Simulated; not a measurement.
# Se6Tl6B2, PBE: a self-consistent calculation at fixed positions

Program: an electronic-structure code (development build), plane waves with its own PAW datasets. The cell matches entry 1511327 of the Crystallography Open Database, at 1.021 times its volume per atom.

## Input

Lengths are in Å, energies in eV and positions fractional. Keys for the starting density, mixing and convergence are left out.

```yaml
crystal:
  lattice:
    - [5.58474, 0.0, 0.0]
    - [0.0, 10.16771, 0.0]
    - [-0.911198, 0.0, 6.83818]
  atoms:
    - { symbol: Se, position: [0.6911, 0.25, 0.4512] }
    - { symbol: Se, position: [0.3089, 0.75, 0.5488] }
    - { symbol: Se, position: [0.2496, 0.0821, 0.1689] }
    - { symbol: Se, position: [0.7504, 0.5821, 0.8311] }
    - { symbol: Se, position: [0.7504, 0.9179, 0.8311] }
    - { symbol: Se, position: [0.2496, 0.4179, 0.1689] }
    - { symbol: Tl, position: [0.7322, 0.5582, 0.3327] }
    - { symbol: Tl, position: [0.2678, 0.0582, 0.6673] }
    - { symbol: Tl, position: [0.2678, 0.4418, 0.6673] }
    - { symbol: Tl, position: [0.7322, 0.9418, 0.3327] }
    - { symbol: Tl, position: [0.8088, 0.25, 0.981] }
    - { symbol: Tl, position: [0.1912, 0.75, 0.019] }
    - { symbol: B, position: [0.399, 0.25, 0.254] }
    - { symbol: B, position: [0.601, 0.75, 0.746] }
kpoints:
  mp_grid: { grid: [3, 2, 3], shift: [0.0, 0.0, 0.0] }
magnetization:
  spin_polarized: false
scf:
  occupations: { method: fermi_dirac }
  lower_state_search: "off"
hamiltonian:
  pseudopotentials: { kind: paw }
  xc: pbe
basis:
  ecutwfc: 420
```

## Result

- Free energy: -101795.5247 eV per cell, -7271.1089 eV per atom (its zero depends on the PAW datasets)
- Energy extrapolated to zero smearing: -101795.5234 eV per cell
- Valence electrons: 180
- k-points at the start of the run: 10
- Spin: not polarised

Electrons near each atom are the smooth valence density's integral over a sphere (radii in Å: Se 1.40, Tl 1.40, B 1.15). The spheres may overlap, only waves up to 11 Å⁻¹ are summed, and the values aren't ionic charges.

| Atom | Electrons |
|---|---|
| Se 1 | 15.07 |
| Se 2 | 15.07 |
| Se 3 | 15.12 |
| Se 4 | 15.12 |
| Se 5 | 15.12 |
| Se 6 | 15.12 |
| Tl 7 | 11.15 |
| Tl 8 | 11.15 |
| Tl 9 | 11.15 |
| Tl 10 | 11.15 |
| Tl 11 | 11.15 |
| Tl 12 | 11.15 |
| B 13 | 2.98 |
| B 14 | 2.98 |

Long-wave Fourier components of the smooth valence density, as the integral over the cell of the density times exp(-iG·r), in electrons:

| h k l | d, Å | Re | Im |
|---|---|---|---|
| 0 0 1 | 6.838 | 0.46 | 0.00 |
| 0 1 1 | 5.674 | -22.1 | 0.00 |
| 0 1 -1 | 5.674 | 22.1 | 0.00 |
| 1 0 0 | 5.536 | -11.0 | 0.00 |
| 0 2 0 | 5.084 | 6.26 | 0.00 |
| 1 1 0 | 4.862 | 0.33 | 0.00 |
| 1 -1 0 | 4.862 | -0.33 | 0.00 |
| 1 0 -1 | 4.611 | 29.1 | 0.00 |
| 1 1 -1 | 4.199 | -17.6 | 0.00 |
| 1 -1 -1 | 4.199 | 17.6 | 0.00 |
| 0 2 1 | 4.080 | 6.40 | 0.00 |
| 0 2 -1 | 4.080 | 6.40 | 0.00 |
| 1 0 1 | 4.049 | 6.29 | 0.00 |
| 1 1 1 | 3.762 | -7.42 | 0.00 |

This state isn't known to be the ground state.
